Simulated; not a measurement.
# Se2O6Pb2, PBE0: a self-consistent calculation at fixed positions

Program: an electronic-structure code (development build), plane waves with its own PAW datasets. The cell is strained, with displaced atoms. It was generated, and needn't be a real material.

## Input

Lengths are in Å, energies in eV and positions fractional. Keys for the starting density, mixing and convergence are left out.

```yaml
crystal:
  lattice:
    - [4.548908, 0.012576, -0.005413]
    - [0.015265, 5.517817, 0.036726]
    - [-1.879065, 0.037123, 6.337639]
  atoms:
    - { symbol: Se, position: [0.080196, 0.743691, 0.161779] }
    - { symbol: Se, position: [0.899858, 0.254792, 0.848055] }
    - { symbol: O, position: [0.713036, 0.741376, 0.153185] }
    - { symbol: O, position: [0.284857, 0.239916, 0.866659] }
    - { symbol: Pb, position: [0.644504, 0.253017, 0.292118] }
    - { symbol: Pb, position: [0.353132, 0.769773, 0.69172] }
    - { symbol: O, position: [0.195389, 0.523498, 0.322184] }
    - { symbol: O, position: [0.811486, 0.011312, 0.654372] }
    - { symbol: O, position: [0.806435, 0.487392, 0.683635] }
    - { symbol: O, position: [0.213309, 0.97669, 0.325531] }
kpoints:
  mp_grid: { grid: [3, 2, 2], shift: [0, 0, 0] }
magnetization:
  spin_polarized: false
scf:
  occupations: { method: fermi_dirac }
hamiltonian:
  pseudopotentials: { kind: paw }
  xc: pbe0
basis:
  ecutwfc: 420
```

## Result

The hybrid ran on the mesh above. Its free energy and density were then corrected to a 4×3×3 mesh, by adding the change that a PBE run showed between the two meshes.

- Free energy: -38152.5865 eV per cell, -3815.2586 eV per atom (its zero depends on the PAW datasets)
- Valence electrons: 96
- k-points at the start of the run: 8
- Spin: not polarised

Electrons near each atom are the smooth valence density's integral over a sphere (radii in Å: Se 1.40, O 0.95, Pb 1.40). The spheres may overlap, only waves up to 11 Å⁻¹ are summed, and the values aren't ionic charges.

| Atom | Electrons |
|---|---|
| Se 1 | 17.52 |
| Se 2 | 16.58 |
| O 3 | 5.80 |
| O 4 | 5.72 |
| Pb 5 | 11.69 |
| Pb 6 | 11.71 |
| O 7 | 5.92 |
| O 8 | 5.66 |
| O 9 | 5.82 |
| O 10 | 5.80 |

Long-wave Fourier components of the smooth valence density, as its integral over the cell times exp(-iG·r), in electrons:

| h k l | d, Å | Re | Im |
|---|---|---|---|
| 0 0 1 | 6.335 | 4.93 | -1.57 |
| 0 1 0 | 5.517 | 0.29 | 0.77 |
| 1 0 0 | 4.360 | 13.8 | 0.94 |
| 1 0 -1 | 4.194 | 16.6 | 1.04 |
| 0 1 1 | 4.188 | 11.0 | -0.86 |
| 0 1 -1 | 4.133 | -14.5 | -3.76 |
| 1 1 0 | 3.436 | 16.6 | -0.72 |
| 1 -1 0 | 3.406 | -19.6 | -2.66 |
| 1 -1 -1 | 3.339 | 26.4 | -0.47 |
| 1 1 -1 | 3.339 | -29.6 | -0.28 |
| 1 0 1 | 3.191 | 2.73 | 0.89 |
| 0 0 2 | 3.167 | -33.4 | -0.83 |
| 1 0 -2 | 3.002 | -7.33 | -0.44 |
| 1 1 1 | 2.779 | 18.7 | 0.04 |

This state isn't known to be the ground state.
